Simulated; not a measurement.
# La2Se4Br2F2, r2SCAN: a self-consistent calculation at fixed positions

Program: an electronic-structure code (development build), plane waves with its own PAW datasets. The cell is a known structure type with other elements put in, at an estimated volume. It was generated, and needn't be a real material.

## Input

Lengths are in Å, energies in eV and positions fractional. Keys for the starting density, mixing and convergence are left out.

```yaml
crystal:
  lattice:
    - [0.0, 4.085354, 0.0]
    - [6.15684, -2.042677, 0.0]
    - [0.029681, 0.0, -8.86972]
  atoms:
    - { symbol: La, position: [0.23032, 0.46064, 0.80207] }
    - { symbol: La, position: [0.76968, 0.53936, 0.19793] }
    - { symbol: Se, position: [0.95307, 0.90614, 0.80056] }
    - { symbol: Se, position: [0.04693, 0.09386, 0.19944] }
    - { symbol: Se, position: [0.64068, 0.28136, 0.53517] }
    - { symbol: Se, position: [0.35932, 0.71864, 0.46483] }
    - { symbol: Br, position: [0.5, 0.0, 0.0] }
    - { symbol: Br, position: [0.0, 0.0, 0.5] }
    - { symbol: F, position: [0.6629, 0.3258, 0.9418] }
    - { symbol: F, position: [0.3371, 0.6742, 0.0582] }
kpoints:
  mp_grid: { grid: [5, 3, 2], shift: [0.5, 0.5, 0.5] }
magnetization:
  spin_polarized: false
scf:
  occupations: { method: fermi_dirac, width: 0.014 }
  lower_state_search: "off"
hamiltonian:
  pseudopotentials: { kind: paw }
  xc: r2scan
basis:
  ecutwfc: 500
```

## Result

- Free energy: -41651.3886 eV per cell, -4165.1389 eV per atom (its zero depends on the PAW datasets)
- Energy extrapolated to zero smearing: -41651.3862 eV per cell
- Valence electrons: 114
- k-points at the start of the run: 15
- Spin: not polarised

Electrons near each atom are the smooth valence density's integral over a sphere (radii in Å: La 1.40, Se 1.40, Br 1.40, F 0.96). The spheres may overlap, only waves up to 11 Å⁻¹ are summed, and the values aren't ionic charges.

| Atom | Electrons |
|---|---|
| La 1 | 8.01 |
| La 2 | 8.01 |
| Se 3 | 14.92 |
| Se 4 | 14.92 |
| Se 5 | 14.92 |
| Se 6 | 14.92 |
| Br 7 | 6.26 |
| Br 8 | 6.11 |
| F 9 | 6.77 |
| F 10 | 6.77 |

Long-wave Fourier components of the smooth valence density, as its integral over the cell times exp(-iG·r), in electrons:

| h k l | d, Å | Re | Im |
|---|---|---|---|
| 0 0 1 | 8.870 | -1.45 | 0.00 |
| 0 1 0 | 6.157 | 7.73 | 0.00 |
| 0 1 1 | 5.066 | 1.35 | 0.00 |
| 0 1 -1 | 5.050 | 3.90 | 0.00 |
| 0 0 2 | 4.435 | 10.8 | 0.00 |
| 1 0 0 | 3.877 | 3.06 | 0.00 |
| 1 -1 0 | 3.877 | 3.05 | 0.00 |
| 0 1 2 | 3.604 | -18.9 | 0.00 |
| 0 1 -2 | 3.593 | 0.27 | 0.00 |
| 1 0 1 | 3.554 | 4.57 | 0.00 |
| 1 -1 -1 | 3.554 | 4.58 | 0.00 |
| 1 0 -1 | 3.551 | 14.3 | 0.00 |
| 1 -1 1 | 3.551 | 14.3 | 0.00 |
| 0 2 0 | 3.078 | -5.25 | 0.00 |

This state isn't known to be the ground state.
